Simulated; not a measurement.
# PdMn3N, a composed functional: a self-consistent calculation at fixed positions

Program: an electronic-structure code (development build), plane waves with its own PAW datasets. The cell is strained, with displaced atoms. It was generated, and needn't be a real material.

## Input

Lengths are in Å, energies in eV and positions fractional. Keys for the starting density, mixing and convergence are left out.

```yaml
crystal:
  lattice:
    - [3.991323, -0.003273, 0.019595]
    - [-0.003273, 3.983595, 0.014941]
    - [0.019595, 0.014941, 3.970225]
  atoms:
    - { symbol: Pd, position: [0.011311, 0.051577, 0.980927], spin: 1.0 }
    - { symbol: Mn, position: [0.974782, 0.518713, 0.530401], spin: 4.5 }
    - { symbol: Mn, position: [0.486849, 0.011884, 0.48982], spin: 4.5 }
    - { symbol: Mn, position: [0.555181, 0.488376, 0.991919], spin: 4.5 }
    - { symbol: "N", position: [0.537376, 0.483199, 0.500429] }
kpoints:
  mp_grid: { grid: [3, 3, 3], shift: [0, 0, 0] }
magnetization:
  spin_polarized: true
scf:
  occupations: { method: fermi_dirac }
hamiltonian:
  pseudopotentials: { kind: paw }
  xc: { preset: r2scan0, exx: 0.053 }
basis:
  ecutwfc: 500
```

## Result

The hybrid ran on the mesh above. Its free energy and density were then corrected to a 5×5×5 mesh, by adding the change that an r2SCAN run showed between the two meshes.

- Free energy: -19083.0200 eV per cell, -3816.6040 eV per atom (its zero depends on the PAW datasets)
- Valence electrons: 68
- k-points at the start of the run: 14
- Spin: collinear
- Total spin moment of the cell: about 3.8 μB

Electrons near each atom are the smooth valence density's integral over a sphere (radii in Å: Pd 1.40, Mn 1.40, N 1.02). The spheres may overlap, only waves up to 11 Å⁻¹ are summed, and the values aren't ionic charges. The spin moments are the program's own, from other spheres that don't overlap.

| Atom | Electrons | Spin moment, μB |
|---|---|---|
| Pd 1 | 17.48 | 0.12 |
| Mn 2 | 14.95 | -2.98 |
| Mn 3 | 14.66 | 3.30 |
| Mn 4 | 14.75 | 3.32 |
| N 5 | 5.27 | -0.04 |

Long-wave Fourier components of the smooth valence density, as its integral over the cell times exp(-iG·r), in electrons:

| h k l | d, Å | Re | Im |
|---|---|---|---|
| 1 0 0 | 3.991 | -1.26 | 4.94 |
| 0 1 0 | 3.983 | -2.55 | -5.28 |
| 0 0 1 | 3.970 | -1.78 | 3.81 |
| 1 0 1 | 2.829 | 4.60 | 4.46 |
| 0 1 1 | 2.823 | 3.73 | -6.08 |
| 1 -1 0 | 2.822 | 3.46 | -6.70 |
| 1 1 0 | 2.817 | 3.10 | -7.89 |
| 0 1 -1 | 2.801 | 3.29 | -2.50 |
| 1 0 -1 | 2.801 | 5.42 | -2.23 |
| 1 1 1 | 2.311 | 31.4 | -4.64 |
| 1 -1 1 | 2.302 | 30.6 | 3.69 |
| 1 -1 -1 | 2.298 | 30.1 | 2.85 |
| 1 1 -1 | 2.284 | 29.9 | -5.25 |
| 2 0 0 | 1.996 | 29.4 | -3.19 |

This state isn't known to be the ground state.
